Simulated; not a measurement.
# Br6La2, r2SCAN: a self-consistent calculation at fixed positions

Program: an electronic-structure code (development build), plane waves with its own PAW datasets. The cell is strained, with displaced atoms. It was generated, and needn't be a real material.

## Input

Lengths are in Å, energies in eV and positions fractional. Keys for the starting density, mixing and convergence are left out.

```yaml
crystal:
  lattice:
    - [7.964999, -0.021643, -0.051808]
    - [-4.001243, 7.045854, 0.065001]
    - [-0.029348, 0.025574, 4.541843]
  atoms:
    - { symbol: Br, position: [0.372579, 0.296541, 0.245477] }
    - { symbol: Br, position: [0.089426, 0.396443, 0.747667] }
    - { symbol: Br, position: [0.708182, 0.096914, 0.250918] }
    - { symbol: Br, position: [0.617025, 0.714762, 0.763032] }
    - { symbol: Br, position: [0.919972, 0.627859, 0.273386] }
    - { symbol: Br, position: [0.310225, 0.920352, 0.740582] }
    - { symbol: La, position: [0.33186, 0.670532, 0.241252] }
    - { symbol: La, position: [0.657643, 0.325991, 0.752347] }
kpoints:
  mp_grid: { grid: [3, 3, 4], shift: [0.0, 0.0, 0.0] }
magnetization:
  spin_polarized: false
scf:
  occupations: { method: fermi_dirac }
  lower_state_search: "off"
hamiltonian:
  pseudopotentials: { kind: paw }
  xc: r2scan
basis:
  ecutwfc: 500
```

## Result

- Free energy: -29304.8044 eV per cell, -3663.1006 eV per atom (its zero depends on the PAW datasets)
- Energy extrapolated to zero smearing: -29304.8044 eV per cell
- Valence electrons: 64
- k-points at the start of the run: 19
- Spin: not polarised

Electrons near each atom are the smooth valence density's integral over a sphere (radii in Å: Br 1.40, La 1.40). The spheres may overlap, only waves up to 11 Å⁻¹ are summed, and the values aren't ionic charges.

| Atom | Electrons |
|---|---|
| Br 1 | 6.13 |
| Br 2 | 6.15 |
| Br 3 | 6.14 |
| Br 4 | 6.13 |
| Br 5 | 6.12 |
| Br 6 | 6.16 |
| La 7 | 8.02 |
| La 8 | 8.00 |

Long-wave Fourier components of the smooth valence density, as its integral over the cell times exp(-iG·r), in electrons:

| h k l | d, Å | Re | Im |
|---|---|---|---|
| 0 1 0 | 7.035 | -9.86 | 0.17 |
| 1 -1 0 | 6.947 | -11.3 | 0.37 |
| 1 0 0 | 6.915 | -10.9 | -0.66 |
| 0 0 1 | 4.541 | -0.09 | 0.03 |
| 1 -2 0 | 4.051 | 2.14 | -0.50 |
| 1 1 0 | 4.032 | 0.97 | 1.21 |
| 2 -1 0 | 3.982 | 1.99 | -0.01 |
| 0 1 1 | 3.835 | 2.74 | 0.11 |
| 1 -1 -1 | 3.831 | -2.02 | 1.48 |
| 1 0 -1 | 3.806 | 2.02 | 0.91 |
| 0 1 -1 | 3.796 | -2.80 | -0.27 |
| 1 0 1 | 3.786 | -4.02 | -1.13 |
| 1 -1 1 | 3.772 | 3.10 | 0.52 |
| 0 2 0 | 3.517 | -7.72 | -0.21 |

This state isn't known to be the ground state.
